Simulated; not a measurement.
# Y2Fe2S6, PBE: a self-consistent calculation at fixed positions

Program: an electronic-structure code (development build), plane waves with its own PAW datasets. The cell is a known structure type with other elements put in, at an estimated volume. It was generated, and needn't be a real material.

## Input

Lengths are in Å, energies in eV and positions fractional. Keys for the starting density, mixing and convergence are left out.

```yaml
crystal:
  lattice:
    - [3.82712366, 0.0, 0.0]
    - [1.91356183, -5.84746779, 0.0]
    - [0.0, 0.0, -8.76224015]
  atoms:
    - { symbol: "Y", position: [0.7554, 0.4892, 0.75] }
    - { symbol: "Y", position: [0.2446, 0.5108, 0.25] }
    - { symbol: Fe, position: [0.0, 0.0, 0.0] }
    - { symbol: Fe, position: [0.0, 0.0, 0.5] }
    - { symbol: S, position: [0.35825, 0.2835, 0.94272] }
    - { symbol: S, position: [0.64175, 0.7165, 0.44272] }
    - { symbol: S, position: [0.64175, 0.7165, 0.05728] }
    - { symbol: S, position: [0.35825, 0.2835, 0.55728] }
    - { symbol: S, position: [0.08297, 0.83406, 0.75] }
    - { symbol: S, position: [0.91703, 0.16594, 0.25] }
  symmetry: { detect: false, time_reversal: true }
kpoints:
  mp_grid: { grid: [5, 3, 2], shift: [0.0, 0.0, 0.0] }
magnetization:
  spin_polarized: true
scf:
  occupations: { method: methfessel_paxton, width: 0.228 }
  lower_state_search: "off"
hamiltonian:
  pseudopotentials: { kind: paw }
  xc: pbe
basis:
  ecutwfc: 420
```

## Result

- Free energy: -22081.5091 eV per cell, -2208.1509 eV per atom (its zero depends on the PAW datasets)
- Energy extrapolated to zero smearing: -22081.5127 eV per cell
- Valence electrons: 90
- k-points at the start of the run: 16
- Spin: collinear
- Total spin moment of the cell: about 0.0 μB

Electrons near each atom are the smooth valence density's integral over a sphere (radii in Å: Y 1.40, Fe 1.40, S 1.32). The spheres may overlap, only waves up to 11 Å⁻¹ are summed, and the values aren't ionic charges. The spin moments are the program's own, from other spheres that don't overlap.

| Atom | Electrons | Spin moment, μB |
|---|---|---|
| Y 1 | 8.81 | 0.00 |
| Y 2 | 8.81 | 0.00 |
| Fe 3 | 15.19 | -3.35 |
| Fe 4 | 15.19 | 3.35 |
| S 5 | 5.32 | -0.12 |
| S 6 | 5.32 | 0.12 |
| S 7 | 5.32 | -0.12 |
| S 8 | 5.32 | 0.12 |
| S 9 | 5.38 | 0.00 |
| S 10 | 5.38 | 0.00 |

Long-wave Fourier components of the smooth valence density, as its integral over the cell times exp(-iG·r), in electrons:

| h k l | d, Å | Re | Im |
|---|---|---|---|
| 0 1 0 | 5.848 | 12.3 | 0.00 |
| 0 1 1 | 4.864 | -0.53 | 0.00 |
| 0 1 -1 | 4.864 | 0.53 | 0.00 |
| 0 0 2 | 4.381 | 16.0 | 0.00 |
| 1 0 0 | 3.637 | 22.4 | 0.00 |
| 1 1 0 | 3.637 | 22.4 | 0.00 |
| 0 1 2 | 3.506 | 31.1 | 0.00 |
| 0 1 -2 | 3.506 | 31.1 | 0.00 |
| 1 0 1 | 3.359 | -5.08 | 0.00 |
| 1 0 -1 | 3.359 | 5.08 | 0.00 |
| 1 1 1 | 3.359 | 5.08 | 0.00 |
| 1 1 -1 | 3.359 | -5.08 | 0.00 |
| 0 2 0 | 2.924 | 20.6 | 0.00 |
| 1 0 2 | 2.799 | 13.0 | 0.00 |

This state isn't known to be the ground state.
